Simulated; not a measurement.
# K2Co2Sb2, r2SCAN: a self-consistent calculation at fixed positions

Program: an electronic-structure code (development build), plane waves with its own PAW datasets. The cell is a known structure type with other elements put in, then strained and with its atoms displaced. It was generated, and needn't be a real material.

## Input

Lengths are in Å, energies in eV and positions fractional. Keys for the starting density, mixing and convergence are left out.

```yaml
crystal:
  lattice:
    - [4.483257, -0.001091, -0.007026]
    - [-2.242573, 3.873098, -0.000732]
    - [-0.016249, -0.011335, 10.36136]
  atoms:
    - { symbol: K, position: [0.002518, 0.054176, 0.002608] }
    - { symbol: K, position: [0.019452, 0.058762, 0.486306] }
    - { symbol: Co, position: [0.368731, 0.702268, 0.751017] }
    - { symbol: Co, position: [0.638097, 0.320967, 0.206855] }
    - { symbol: Sb, position: [0.29798, 0.6935, 0.256297] }
    - { symbol: Sb, position: [0.662214, 0.347479, 0.750591] }
kpoints:
  mp_grid: { grid: [5, 5, 2], shift: [0.5, 0.0, 0.0] }
magnetization:
  spin_polarized: false
scf:
  occupations: { method: fermi_dirac }
  lower_state_search: "off"
hamiltonian:
  pseudopotentials: { kind: paw }
  xc: r2scan
basis:
  ecutwfc: 500
```

## Result

- Free energy: -26344.3617 eV per cell, -4390.7269 eV per atom (its zero depends on the PAW datasets)
- Energy extrapolated to zero smearing: -26344.2263 eV per cell
- Valence electrons: 82
- k-points at the start of the run: 26
- Spin: not polarised

Electrons near each atom are the smooth valence density's integral over a sphere (radii in Å: K 1.40, Co 1.39, Sb 1.40). The spheres may overlap, only waves up to 11 Å⁻¹ are summed, and the values aren't ionic charges.

| Atom | Electrons |
|---|---|
| K 1 | 7.85 |
| K 2 | 7.84 |
| Co 3 | 16.39 |
| Co 4 | 16.35 |
| Sb 5 | 13.16 |
| Sb 6 | 13.18 |

Long-wave Fourier components of the smooth valence density, as its integral over the cell times exp(-iG·r), in electrons:

| h k l | d, Å | Re | Im |
|---|---|---|---|
| 0 0 1 | 10.361 | 4.06 | -0.25 |
| 0 0 2 | 5.181 | -38.9 | -5.60 |
| 1 -1 0 | 3.881 | -13.8 | -0.46 |
| 1 0 0 | 3.879 | -15.2 | -1.56 |
| 0 1 0 | 3.873 | -8.54 | -2.21 |
| 1 0 -1 | 3.638 | -3.85 | 7.46 |
| 1 -1 -1 | 3.636 | 6.80 | -5.17 |
| 1 -1 1 | 3.632 | -9.51 | -1.04 |
| 0 1 -1 | 3.630 | 5.93 | -2.24 |
| 1 0 1 | 3.628 | -0.64 | 0.07 |
| 0 1 1 | 3.625 | -8.70 | -4.71 |
| 0 0 3 | 3.454 | -8.70 | -5.95 |
| 1 0 -2 | 3.111 | 27.7 | -3.40 |
| 1 -1 -2 | 3.108 | 38.3 | 1.93 |

This state isn't known to be the ground state.
